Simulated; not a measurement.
# HfCo2Sn, r2SCAN: a self-consistent calculation at fixed positions

Program: an electronic-structure code (development build), plane waves with its own PAW datasets. The cell matches entry 1540771 of the Crystallography Open Database, at 1.011 times its volume per atom.

## Input

Lengths are in Å, energies in eV and positions fractional. Keys for the starting density, mixing and convergence are left out.

```yaml
crystal:
  lattice:
    - [0.0, 3.120748, 3.120748]
    - [3.120748, 0.0, 3.120748]
    - [3.120748, 3.120748, 0.0]
  atoms:
    - { symbol: Hf, position: [0.0, 0.0, 0.0] }
    - { symbol: Co, position: [0.25, 0.25, 0.25] }
    - { symbol: Co, position: [0.75, 0.75, 0.75] }
    - { symbol: Sn, position: [0.5, 0.5, 0.5] }
kpoints:
  mp_grid: { grid: [5, 5, 5], shift: [0.0, 0.0, 0.0] }
magnetization:
  spin_polarized: false
scf:
  occupations: { method: fermi_dirac, width: 0.0798 }
  lower_state_search: "off"
hamiltonian:
  pseudopotentials: { kind: paw }
  xc: r2scan
basis:
  ecutwfc: 500
```

## Result

- Free energy: -32035.6219 eV per cell, -8008.9055 eV per atom (its zero depends on the PAW datasets)
- Energy extrapolated to zero smearing: -32035.5703 eV per cell
- Valence electrons: 74
- k-points at the start of the run: 10
- Spin: not polarised

Electrons near each atom are the smooth valence density's integral over a sphere (radii in Å: Hf 1.40, Co 1.39, Sn 1.40). The spheres may overlap, only waves up to 11 Å⁻¹ are summed, and the values aren't ionic charges.

| Atom | Electrons |
|---|---|
| Hf 1 | 24.01 |
| Co 2 | 16.88 |
| Co 3 | 16.88 |
| Sn 4 | 12.42 |

Long-wave Fourier components of the smooth valence density, as its integral over the cell times exp(-iG·r), in electrons:

| h k l | d, Å | Re | Im |
|---|---|---|---|
| 0 1 0 | 3.603 | 9.95 | 0.00 |
| 1 0 0 | 3.603 | 9.95 | 0.00 |
| 1 1 1 | 3.603 | 9.95 | 0.00 |
| 0 0 1 | 3.603 | 9.95 | 0.00 |
| 0 1 1 | 3.121 | 0.41 | 0.00 |
| 1 0 1 | 3.121 | 0.41 | 0.00 |
| 1 1 0 | 3.121 | 0.41 | 0.00 |
| 1 1 2 | 2.207 | 40.2 | 0.00 |
| 1 2 1 | 2.207 | 40.2 | 0.00 |
| 1 -1 0 | 2.207 | 40.2 | 0.00 |
| 2 1 1 | 2.207 | 40.2 | 0.00 |
| 0 1 -1 | 2.207 | 40.2 | 0.00 |
| 1 0 -1 | 2.207 | 40.2 | 0.00 |
| 0 1 2 | 1.882 | 6.45 | 0.00 |

This state isn't known to be the ground state.
